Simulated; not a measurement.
# In3C2Ho2B, PBE: a self-consistent calculation at fixed positions

Program: an electronic-structure code (development build), plane waves with its own PAW datasets. The cell is a crystal's, with a point defect. It was generated, and needn't be a real material.

## Input

Lengths are in Å, energies in eV and positions fractional. Keys for the starting density, mixing and convergence are left out.

```yaml
crystal:
  lattice:
    - [-0.00208, 4.086479, 0.002897]
    - [5.183364, -2.045854, 0.01386]
    - [1.245294, -0.00529, -6.565787]
  atoms:
    - { symbol: In, position: [0.284792, 0.60729, 0.875384] }
    - { symbol: In, position: [0.655993, 0.384948, 0.144124] }
    - { symbol: C, position: [0.107506, 0.195269, 0.352415] }
    - { symbol: C, position: [0.910839, 0.791001, 0.635989] }
    - { symbol: In, position: [0.00869, 0.991906, 0.994392] }
    - { symbol: Ho, position: [0.593067, 0.236266, 0.698334] }
    - { symbol: Ho, position: [0.340495, 0.748327, 0.322274] }
    - { symbol: B, position: [0.802829, 0.658995, 0.807351] }
kpoints:
  mp_grid: { grid: [5, 4, 3], shift: [0.0, 0.5, 0.0] }
magnetization:
  spin_polarized: false
scf:
  occupations: { method: fermi_dirac }
  lower_state_search: "off"
hamiltonian:
  pseudopotentials: { kind: paw }
  xc: pbe
basis:
  ecutwfc: 420
```

## Result

- Free energy: -40077.3630 eV per cell, -5009.6704 eV per atom (its zero depends on the PAW datasets)
- Energy extrapolated to zero smearing: -40076.7025 eV per cell
- Valence electrons: 92
- k-points at the start of the run: 30
- Spin: not polarised

Electrons near each atom are the smooth valence density's integral over a sphere (radii in Å: In 1.40, C 1.06, Ho 1.40, B 1.15). The spheres may overlap, only waves up to 11 Å⁻¹ are summed, and the values aren't ionic charges.

| Atom | Electrons |
|---|---|
| In 1 | 11.95 |
| In 2 | 11.67 |
| C 3 | 3.25 |
| C 4 | 4.08 |
| In 5 | 11.73 |
| Ho 6 | 19.05 |
| Ho 7 | 18.95 |
| B 8 | 4.20 |

Long-wave Fourier components of the smooth valence density, as its integral over the cell times exp(-iG·r), in electrons:

| h k l | d, Å | Re | Im |
|---|---|---|---|
| 0 0 1 | 6.569 | 8.62 | 2.60 |
| 0 1 0 | 5.094 | -3.51 | 2.20 |
| 0 1 1 | 4.439 | 12.9 | 0.09 |
| 1 -1 0 | 3.794 | -13.1 | -7.53 |
| 1 0 0 | 3.792 | -13.9 | -4.78 |
| 0 1 -1 | 3.710 | -16.2 | -1.69 |
| 1 -1 -1 | 3.389 | 0.80 | -2.26 |
| 1 0 1 | 3.384 | -2.63 | 0.27 |
| 0 0 2 | 3.285 | -16.5 | 4.43 |
| 1 0 -1 | 3.193 | 19.7 | 2.70 |
| 1 -1 1 | 3.191 | 20.3 | 1.05 |
| 0 1 2 | 3.025 | -16.4 | 2.35 |
| 1 -2 0 | 2.613 | 30.5 | 2.19 |
| 1 1 0 | 2.611 | 31.9 | 6.51 |

This state isn't known to be the ground state.
